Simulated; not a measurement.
# Co2Cr4, a composed functional: a self-consistent calculation at fixed positions

Program: an electronic-structure code (development build), plane waves with its own PAW datasets. The cell matches entry 1538331 of the Crystallography Open Database, at 1.031 times its volume per atom.

## Input

Lengths are in Å, energies in eV and positions fractional. Keys for the starting density, mixing and convergence are left out.

```yaml
crystal:
  lattice:
    - [0.0, 4.210514, 4.210514]
    - [4.210514, 0.0, 4.210514]
    - [4.210514, 4.210514, 0.0]
  atoms:
    - { symbol: Co, position: [0.0, 0.0, 0.0], spin: 3.0 }
    - { symbol: Co, position: [0.25, 0.25, 0.25], spin: -3.0 }
    - { symbol: Cr, position: [0.625, 0.625, 0.625], spin: 3.0 }
    - { symbol: Cr, position: [0.125, 0.625, 0.625], spin: -3.0 }
    - { symbol: Cr, position: [0.625, 0.625, 0.125], spin: 3.0 }
    - { symbol: Cr, position: [0.625, 0.125, 0.625], spin: -3.0 }
kpoints:
  mp_grid: { grid: [4, 4, 4], shift: [0, 0, 0] }
magnetization:
  spin_polarized: true
scf:
  occupations: { method: cold, width: 0.2716 }
hamiltonian:
  pseudopotentials: { kind: paw }
  xc: { exchange: pbe, correlation: pbe, exx: { coeff: 0.147 } }
basis:
  ecutwfc: 420
```

## Result

- Free energy: -23750.8049 eV per cell, -3958.4675 eV per atom (its zero depends on the PAW datasets)
- Energy extrapolated to zero smearing: -23750.8173 eV per cell
- Valence electrons: 90
- k-points at the start of the run: 18
- Spin: collinear
- Total spin moment of the cell: about -0.1 μB

Electrons near each atom are the smooth valence density's integral over a sphere (radii in Å: Co 1.39, Cr 1.40). The spheres may overlap, only waves up to 11 Å⁻¹ are summed, and the values aren't ionic charges. The spin moments are the program's own, from other spheres that don't overlap.

| Atom | Electrons | Spin moment, μB |
|---|---|---|
| Co 1 | 15.77 | 2.13 |
| Co 2 | 15.77 | -2.13 |
| Cr 3 | 12.78 | 4.11 |
| Cr 4 | 12.78 | -4.12 |
| Cr 5 | 12.78 | 4.11 |
| Cr 6 | 12.78 | -4.12 |

Long-wave Fourier components of the smooth valence density, as its integral over the cell times exp(-iG·r), in electrons:

| h k l | d, Å | Re | Im |
|---|---|---|---|
| 0 0 1 | 4.862 | -1.72 | 1.72 |
| 0 1 0 | 4.862 | -1.73 | 1.73 |
| 1 0 0 | 4.862 | -1.73 | 1.73 |
| 1 1 1 | 4.862 | -1.72 | -1.72 |
| 1 2 1 | 2.977 | 25.1 | -0.01 |
| 2 1 1 | 2.977 | 25.1 | -0.01 |
| 0 1 -1 | 2.977 | 25.1 | -0.01 |
| 1 0 -1 | 2.977 | 25.1 | -0.01 |
| 1 1 2 | 2.977 | 25.0 | 0.00 |
| 1 -1 0 | 2.977 | 25.0 | 0.00 |
| 0 1 2 | 2.539 | 23.2 | 23.2 |
| 0 2 1 | 2.539 | 23.2 | 23.2 |
| 1 0 2 | 2.539 | 23.2 | 23.2 |
| 1 1 -1 | 2.539 | 23.1 | -23.1 |

This state isn't known to be the ground state.
